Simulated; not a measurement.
# F6Na4K2B2, a composed functional: a self-consistent calculation at fixed positions

Program: an electronic-structure code (development build), plane waves with its own PAW datasets. The cell is a known structure type with other elements put in, at an estimated volume. It was generated, and needn't be a real material.

## Input

Lengths are in Å, energies in eV and positions fractional. Keys for the starting density, mixing and convergence are left out.

```yaml
crystal:
  lattice:
    - [6.144265, 0.0, 0.0]
    - [0.0, 5.699648, 0.0]
    - [0.0, 0.0, 5.665055]
  atoms:
    - { symbol: F, position: [0.25, 0.75, 0.0428] }
    - { symbol: F, position: [0.75, 0.25, 0.9572] }
    - { symbol: Na, position: [0.48, 0.75, 0.371] }
    - { symbol: Na, position: [0.02, 0.75, 0.371] }
    - { symbol: Na, position: [0.98, 0.25, 0.629] }
    - { symbol: Na, position: [0.52, 0.25, 0.629] }
    - { symbol: F, position: [0.25, 0.9623, 0.652] }
    - { symbol: F, position: [0.25, 0.5377, 0.652] }
    - { symbol: F, position: [0.75, 0.0377, 0.348] }
    - { symbol: F, position: [0.75, 0.4623, 0.348] }
    - { symbol: K, position: [0.75, 0.75, 0.9177] }
    - { symbol: K, position: [0.25, 0.25, 0.0823] }
    - { symbol: B, position: [0.25, 0.75, 0.7948] }
    - { symbol: B, position: [0.75, 0.25, 0.2052] }
kpoints:
  mp_grid: { grid: [3, 3, 3], shift: [0.5, 0.5, 0.0] }
magnetization:
  spin_polarized: false
scf:
  occupations: { method: fermi_dirac, width: 0.0176 }
  lower_state_search: "off"
hamiltonian:
  pseudopotentials: { kind: paw }
  xc: { exchange: r2scan, correlation: pbesol }
basis:
  ecutwfc: 500
```

## Result

- Free energy: -14233.0786 eV per cell, -1016.6485 eV per atom (its zero depends on the PAW datasets)
- Energy extrapolated to zero smearing: -14233.0718 eV per cell
- Valence electrons: 102
- k-points at the start of the run: 8
- Spin: not polarised

Electrons near each atom are the smooth valence density's integral over a sphere (radii in Å: F 0.96, Na 1.40, K 1.40, B 1.15). The spheres may overlap, only waves up to 11 Å⁻¹ are summed, and the values aren't ionic charges.

| Atom | Electrons |
|---|---|
| F 1 | 6.88 |
| F 2 | 6.88 |
| Na 3 | 8.39 |
| Na 4 | 8.39 |
| Na 5 | 8.39 |
| Na 6 | 8.39 |
| F 7 | 6.86 |
| F 8 | 6.86 |
| F 9 | 6.86 |
| F 10 | 6.86 |
| K 11 | 7.94 |
| K 12 | 7.94 |
| B 13 | 4.68 |
| B 14 | 4.68 |

Long-wave Fourier components of the smooth valence density, as its integral over the cell times exp(-iG·r), in electrons:

| h k l | d, Å | Re | Im |
|---|---|---|---|
| 0 0 1 | 5.665 | -10.6 | 0.00 |
| 1 1 0 | 4.179 | 12.6 | 0.00 |
| 1 -1 0 | 4.179 | -12.6 | 0.00 |
| 1 0 1 | 4.165 | 11.3 | 0.00 |
| 1 0 -1 | 4.165 | -11.3 | 0.00 |
| 0 1 1 | 4.018 | 9.73 | 0.00 |
| 0 1 -1 | 4.018 | -9.73 | 0.00 |
| 1 1 1 | 3.363 | -3.23 | 0.00 |
| 1 1 -1 | 3.363 | -3.23 | 0.00 |
| 1 -1 1 | 3.363 | 3.23 | 0.00 |
| 1 -1 -1 | 3.363 | 3.23 | 0.00 |
| 2 0 0 | 3.072 | -18.9 | 0.00 |
| 0 2 0 | 2.850 | -29.9 | 0.00 |
| 0 0 2 | 2.833 | 3.51 | 0.00 |

This state isn't known to be the ground state.
